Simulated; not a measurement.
# Gd2Li2S4, PBE +U: a self-consistent calculation at fixed positions

Program: an electronic-structure code (development build), plane waves with its own PAW datasets. The cell is a known structure type with other elements put in, at an estimated volume. It was generated, and needn't be a real material.

## Input

Lengths are in Å, energies in eV and positions fractional. Keys for the starting density, mixing and convergence are left out.

```yaml
crystal:
  lattice:
    - [1.93846248, 3.35751642, 0.0]
    - [5.8153854, -3.35751642, 0.0]
    - [0.0, -2.23834089, 6.59290205]
  atoms:
    - { symbol: Gd, position: [0.25, 0.25, 0.5], spin: 7.0 }
    - { symbol: Gd, position: [0.75, 0.75, 0.5], spin: -7.0 }
    - { symbol: Li, position: [0.0, 0.0, 0.0] }
    - { symbol: Li, position: [0.5, 0.5, 0.0] }
    - { symbol: S, position: [0.36219, 0.87927, 0.72438] }
    - { symbol: S, position: [0.86219, 0.37927, 0.72438] }
    - { symbol: S, position: [0.13781, 0.62073, 0.27562] }
    - { symbol: S, position: [0.63781, 0.12073, 0.27562] }
kpoints:
  mp_grid: { grid: [5, 3, 3], shift: [0.5, 0.5, 0.0] }
magnetization:
  spin_polarized: true
scf:
  occupations: { method: fermi_dirac }
hamiltonian:
  pseudopotentials: { kind: paw }
  xc: pbe
  hubbard:
    projectors: all-electron-ortho-atomic
    sites: [{ species: Gd, l: f, u_eff: 5.52 }]
basis:
  ecutwfc: 420
```

## Result

- Free energy: -22695.8494 eV per cell, -2836.9812 eV per atom (its zero depends on the PAW datasets)
- Energy extrapolated to zero smearing: -22695.8494 eV per cell
- Valence electrons: 66
- k-points at the start of the run: 23
- Spin: collinear
- Total spin moment of the cell: about 0.0 μB

Electrons near each atom are the smooth valence density's integral over a sphere (radii in Å: Gd 1.40, Li 1.40, S 1.32). The spheres may overlap, only waves up to 11 Å⁻¹ are summed, and the values aren't ionic charges. The spin moments are the program's own, from other spheres that don't overlap.

| Atom | Electrons | Spin moment, μB |
|---|---|---|
| Gd 1 | 15.79 | 6.95 |
| Gd 2 | 15.79 | -6.95 |
| Li 3 | 2.36 | 0.00 |
| Li 4 | 2.36 | 0.00 |
| S 5 | 5.45 | 0.01 |
| S 6 | 5.45 | -0.01 |
| S 7 | 5.45 | 0.01 |
| S 8 | 5.45 | -0.01 |

Long-wave Fourier components of the smooth valence density, as its integral over the cell times exp(-iG·r), in electrons:

| h k l | d, Å | Re | Im |
|---|---|---|---|
| 0 0 1 | 6.593 | -29.4 | 0.00 |
| 1 1 0 | 3.310 | -18.0 | 0.00 |
| 1 -1 -1 | 3.310 | -18.0 | 0.00 |
| 0 2 0 | 3.310 | -18.0 | 0.00 |
| 0 0 2 | 3.296 | 14.4 | 0.00 |
| 1 1 -1 | 3.179 | 13.7 | 0.00 |
| 1 -1 0 | 3.179 | 13.7 | 0.00 |
| 0 2 1 | 3.179 | 13.7 | 0.00 |
| 1 1 1 | 2.778 | 31.9 | 0.00 |
| 1 -1 -2 | 2.778 | 31.9 | 0.00 |
| 0 2 -1 | 2.778 | 31.9 | 0.00 |
| 1 1 -2 | 2.560 | -12.4 | 0.00 |
| 1 -1 1 | 2.560 | -12.4 | 0.00 |
| 0 2 2 | 2.560 | -12.4 | 0.00 |

This state isn't known to be the ground state.
